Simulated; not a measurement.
# Er4Ge8Rh4, PBEsol: a self-consistent calculation at fixed positions

Program: an electronic-structure code (development build), plane waves with its own PAW datasets. The cell is disordered. It was generated, and needn't be a real material.

## Input

Lengths are in Å, energies in eV and positions fractional. Keys for the starting density, mixing and convergence are left out.

```yaml
crystal:
  lattice:
    - [7.028788, 0.004983, 0.489303]
    - [-0.292191, 6.319625, 0.301645]
    - [0.337244, 1.412952, 6.933052]
  atoms:
    - { symbol: Er, position: [0.260758, 0.260103, 0.810588] }
    - { symbol: Er, position: [0.558844, 0.820607, 0.195579] }
    - { symbol: Er, position: [0.049372, 0.672042, 0.242702] }
    - { symbol: Er, position: [0.903359, 0.913748, 0.838729] }
    - { symbol: Ge, position: [0.701577, 0.384229, 0.707747] }
    - { symbol: Ge, position: [0.241658, 0.697807, 0.83163] }
    - { symbol: Ge, position: [0.47179, 0.976095, 0.635095] }
    - { symbol: Ge, position: [0.008184, 0.58355, 0.653434] }
    - { symbol: Ge, position: [0.754736, 0.785794, 0.52364] }
    - { symbol: Ge, position: [0.006637, 0.272214, 0.522513] }
    - { symbol: Ge, position: [0.56988, 0.650797, 0.862013] }
    - { symbol: Ge, position: [0.512226, 0.297154, 0.082156] }
    - { symbol: Rh, position: [0.078153, 0.140883, 0.21781] }
    - { symbol: Rh, position: [0.864893, 0.423404, 0.004458] }
    - { symbol: Rh, position: [0.716464, 0.177295, 0.353552] }
    - { symbol: Rh, position: [0.352916, 0.394627, 0.38314] }
kpoints:
  mp_grid: { grid: [3, 3, 3], shift: [0.0, 0.0, 0.5] }
magnetization:
  spin_polarized: false
scf:
  occupations: { method: fermi_dirac }
  lower_state_search: "off"
hamiltonian:
  pseudopotentials: { kind: paw }
  xc: pbesol
basis:
  ecutwfc: 420
```

## Result

- Free energy: -107273.1888 eV per cell, -6704.5743 eV per atom (its zero depends on the PAW datasets)
- Energy extrapolated to zero smearing: -107272.0886 eV per cell
- Valence electrons: 268
- k-points at the start of the run: 14
- Spin: not polarised

Electrons near each atom are the smooth valence density's integral over a sphere (radii in Å: Er 1.40, Ge 1.40, Rh 1.40). The spheres may overlap, only waves up to 11 Å⁻¹ are summed, and the values aren't ionic charges.

| Atom | Electrons |
|---|---|
| Er 1 | 20.19 |
| Er 2 | 20.06 |
| Er 3 | 20.14 |
| Er 4 | 20.21 |
| Ge 5 | 13.23 |
| Ge 6 | 13.29 |
| Ge 7 | 13.15 |
| Ge 8 | 13.56 |
| Ge 9 | 13.41 |
| Ge 10 | 13.40 |
| Ge 11 | 13.56 |
| Ge 12 | 13.24 |
| Rh 13 | 16.15 |
| Rh 14 | 16.43 |
| Rh 15 | 16.41 |
| Rh 16 | 16.22 |

Long-wave Fourier components of the smooth valence density, as its integral over the cell times exp(-iG·r), in electrons:

| h k l | d, Å | Re | Im |
|---|---|---|---|
| 1 0 0 | 6.980 | 12.7 | 14.9 |
| 0 0 1 | 6.812 | 4.45 | 9.36 |
| 0 1 0 | 6.127 | -16.3 | -6.47 |
| 0 1 1 | 5.256 | -14.0 | 2.15 |
| 1 0 1 | 5.226 | -2.21 | -0.96 |
| 1 -1 0 | 4.780 | 6.69 | 8.96 |
| 1 0 -1 | 4.587 | -6.99 | -7.56 |
| 1 1 0 | 4.447 | -23.5 | 11.2 |
| 1 1 1 | 4.277 | 24.2 | -17.2 |
| 1 -1 -1 | 4.125 | -2.63 | -25.7 |
| 0 1 -1 | 4.076 | 1.41 | 15.7 |
| 1 -1 1 | 3.731 | 22.8 | -2.95 |
| 2 0 0 | 3.490 | 23.6 | -8.83 |
| 0 0 2 | 3.406 | -42.8 | 10.5 |

This state isn't known to be the ground state.
